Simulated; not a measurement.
# YCeO12Ba4Nb2, r2SCAN +U: a self-consistent calculation at fixed positions

Program: an electronic-structure code (development build), plane waves with its own PAW datasets. The cell is a crystal's, with a point defect. It was generated, and needn't be a real material.

## Input

Lengths are in Å, energies in eV and positions fractional. Keys for the starting density, mixing and convergence are left out.

```yaml
crystal:
  lattice:
    - [-4.24754, 0.073749, 4.321667]
    - [4.395629, 0.071831, 4.469757]
    - [-0.001918, 8.487371, 0.14558]
  atoms:
    - { symbol: "Y", position: [0.003316, 0.99808, 0.000908] }
    - { symbol: Ce, position: [0.504964, 0.495186, 0.501824], spin: 1.0 }
    - { symbol: O, position: [0.229032, 0.767188, 0.499595] }
    - { symbol: O, position: [0.730519, 0.262069, 0.00046] }
    - { symbol: O, position: [0.003109, 0.004822, 0.266046] }
    - { symbol: O, position: [0.503812, 0.49709, 0.765991] }
    - { symbol: O, position: [0.272928, 0.737595, 0.996505] }
    - { symbol: O, position: [0.771911, 0.236073, 0.496359] }
    - { symbol: O, position: [0.997404, 0.00544, 0.737368] }
    - { symbol: O, position: [0.498159, 0.504448, 0.239071] }
    - { symbol: O, position: [0.267026, 0.261113, 0.00172] }
    - { symbol: O, position: [0.765653, 0.770044, 0.499481] }
    - { symbol: O, position: [0.233796, 0.238481, 0.499281] }
    - { symbol: O, position: [0.735089, 0.735984, 0.997917] }
    - { symbol: Ba, position: [0.998131, 0.49622, 0.249634] }
    - { symbol: Ba, position: [0.495491, 0.000214, 0.748969] }
    - { symbol: Ba, position: [0.999983, 0.502851, 0.748774] }
    - { symbol: Ba, position: [0.505216, 0.003559, 0.246686] }
    - { symbol: Nb, position: [0.004357, 0.000298, 0.503427], spin: 1.0 }
    - { symbol: Nb, position: [0.500743, 0.508411, 0.001665], spin: 1.0 }
kpoints:
  mp_grid: { grid: [3, 3, 2], shift: [0.0, 0.0, 0.0] }
magnetization:
  spin_polarized: true
scf:
  occupations: { method: cold, width: 0.0388 }
hamiltonian:
  pseudopotentials: { kind: paw }
  xc: r2scan
  hubbard:
    projectors: all-electron-ortho-atomic
    sites:
      - { species: Ce, l: f, u_eff: 2.09 }
      - { species: Nb, l: d, u_eff: 1.76 }
total_charge: -1
basis:
  ecutwfc: 500
```

## Result

- Free energy: -50276.0472 eV per cell, -2513.8024 eV per atom (its zero depends on the PAW datasets)
- Energy extrapolated to zero smearing: -50276.0472 eV per cell
- Valence electrons: 162
- k-points at the start of the run: 10
- Spin: collinear
- Total spin moment of the cell: about 1.8 μB

Electrons near each atom are the smooth valence density's integral over a sphere (radii in Å: Y 1.40, Ce 1.40, O 0.95, Ba 1.40, Nb 1.40). The spheres may overlap, only waves up to 11 Å⁻¹ are summed, and the values aren't ionic charges. The spin moments are the program's own, from other spheres that don't overlap.

| Atom | Electrons | Spin moment, μB |
|---|---|---|
| Y 1 | 9.03 | 0.02 |
| Ce 2 | 9.66 | 0.91 |
| O 3 | 5.75 | -0.01 |
| O 4 | 5.71 | -0.01 |
| O 5 | 5.74 | -0.01 |
| O 6 | 5.77 | -0.02 |
| O 7 | 5.75 | -0.01 |
| O 8 | 5.75 | -0.01 |
| O 9 | 5.76 | -0.01 |
| O 10 | 5.77 | -0.02 |
| O 11 | 5.70 | -0.01 |
| O 12 | 5.72 | -0.01 |
| O 13 | 5.73 | -0.01 |
| O 14 | 5.72 | -0.01 |
| Ba 15 | 7.33 | 0.01 |
| Ba 16 | 7.34 | 0.01 |
| Ba 17 | 7.33 | 0.01 |
| Ba 18 | 7.34 | 0.01 |
| Nb 19 | 11.84 | 0.04 |
| Nb 20 | 11.82 | 0.28 |

Long-wave Fourier components of the smooth valence density, as its integral over the cell times exp(-iG·r), in electrons:

| h k l | d, Å | Re | Im |
|---|---|---|---|
| 0 0 1 | 8.484 | -0.65 | 0.10 |
| 0 1 0 | 6.267 | -0.05 | -0.27 |
| 1 0 0 | 6.057 | -0.48 | 0.08 |
| 0 1 1 | 5.097 | -9.55 | 1.04 |
| 1 0 1 | 4.987 | -10.4 | 0.07 |
| 0 1 -1 | 4.986 | -8.49 | 0.72 |
| 1 0 -1 | 4.874 | -10.7 | -0.20 |
| 1 1 0 | 4.392 | 32.0 | -1.30 |
| 1 -1 0 | 4.320 | 32.1 | -0.12 |
| 0 0 2 | 4.242 | 31.8 | -0.07 |
| 1 1 1 | 3.955 | -0.10 | -0.40 |
| 1 -1 1 | 3.852 | 0.60 | 0.62 |
| 1 1 -1 | 3.848 | 0.03 | -0.62 |
| 1 -1 -1 | 3.847 | -0.60 | 0.38 |

This state isn't known to be the ground state. An open f shell has many self-consistent states, and a run often ends in a higher one.
